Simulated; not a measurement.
# In2Tl2Se4, PBE: a self-consistent calculation at fixed positions

Program: an electronic-structure code (development build), plane waves with its own PAW datasets. The cell is strained, with displaced atoms. It was generated, and needn't be a real material.

## Input

Lengths are in Å, energies in eV and positions fractional. Keys for the starting density, mixing and convergence are left out.

```yaml
crystal:
  lattice:
    - [-4.006059, 3.984162, 3.421759]
    - [4.009092, -3.985618, 3.427054]
    - [4.037779, 4.017339, -3.423477]
  atoms:
    - { symbol: In, position: [0.753637, 0.282054, 0.503921] }
    - { symbol: In, position: [0.259043, 0.764502, 0.483448] }
    - { symbol: Tl, position: [0.245975, 0.240396, 0.006222] }
    - { symbol: Tl, position: [0.726373, 0.761317, 0.011493] }
    - { symbol: Se, position: [0.700995, 0.202185, 0.847887] }
    - { symbol: Se, position: [0.176506, 0.323048, 0.50209] }
    - { symbol: Se, position: [0.305146, 0.829823, 0.169011] }
    - { symbol: Se, position: [0.828276, 0.66509, 0.497499] }
kpoints:
  mp_grid: { grid: [4, 4, 3], shift: [0.5, 0.0, 0.0] }
magnetization:
  spin_polarized: false
scf:
  occupations: { method: fermi_dirac }
  lower_state_search: "off"
hamiltonian:
  pseudopotentials: { kind: paw }
  xc: pbe
basis:
  ecutwfc: 420
```

## Result

- Free energy: -55963.5661 eV per cell, -6995.4458 eV per atom (its zero depends on the PAW datasets)
- Energy extrapolated to zero smearing: -55963.5658 eV per cell
- Valence electrons: 116
- k-points at the start of the run: 24
- Spin: not polarised

Electrons near each atom are the smooth valence density's integral over a sphere (radii in Å: In 1.40, Tl 1.40, Se 1.40). The spheres may overlap, only waves up to 11 Å⁻¹ are summed, and the values aren't ionic charges.

| Atom | Electrons |
|---|---|
| In 1 | 11.59 |
| In 2 | 11.56 |
| Tl 3 | 11.14 |
| Tl 4 | 11.14 |
| Se 5 | 15.00 |
| Se 6 | 14.95 |
| Se 7 | 15.14 |
| Se 8 | 15.12 |

Long-wave Fourier components of the smooth valence density, as the integral over the cell of the density times exp(-iG·r), in electrons:

| h k l | d, Å | Re | Im |
|---|---|---|---|
| 0 0 1 | 5.696 | -13.7 | -2.85 |
| 1 -1 0 | 5.652 | -12.8 | -3.46 |
| 0 1 0 | 5.218 | -2.25 | -1.46 |
| 1 0 -1 | 5.213 | 4.52 | 0.47 |
| 0 1 -1 | 5.204 | -2.19 | 1.31 |
| 1 0 0 | 5.202 | 2.23 | -0.11 |
| 1 -1 -1 | 4.023 | 9.84 | 2.95 |
| 1 -1 1 | 4.001 | 6.14 | 3.62 |
| 1 1 -1 | 3.424 | 14.7 | 0.58 |
| 0 1 1 | 3.192 | 36.3 | -3.29 |
| 1 0 -2 | 3.190 | 29.8 | 1.80 |
| 1 0 1 | 3.182 | -33.5 | 1.68 |
| 0 1 -2 | 3.182 | -31.2 | -0.69 |
| 1 -2 0 | 3.176 | -27.9 | 0.96 |

This state isn't known to be the ground state.
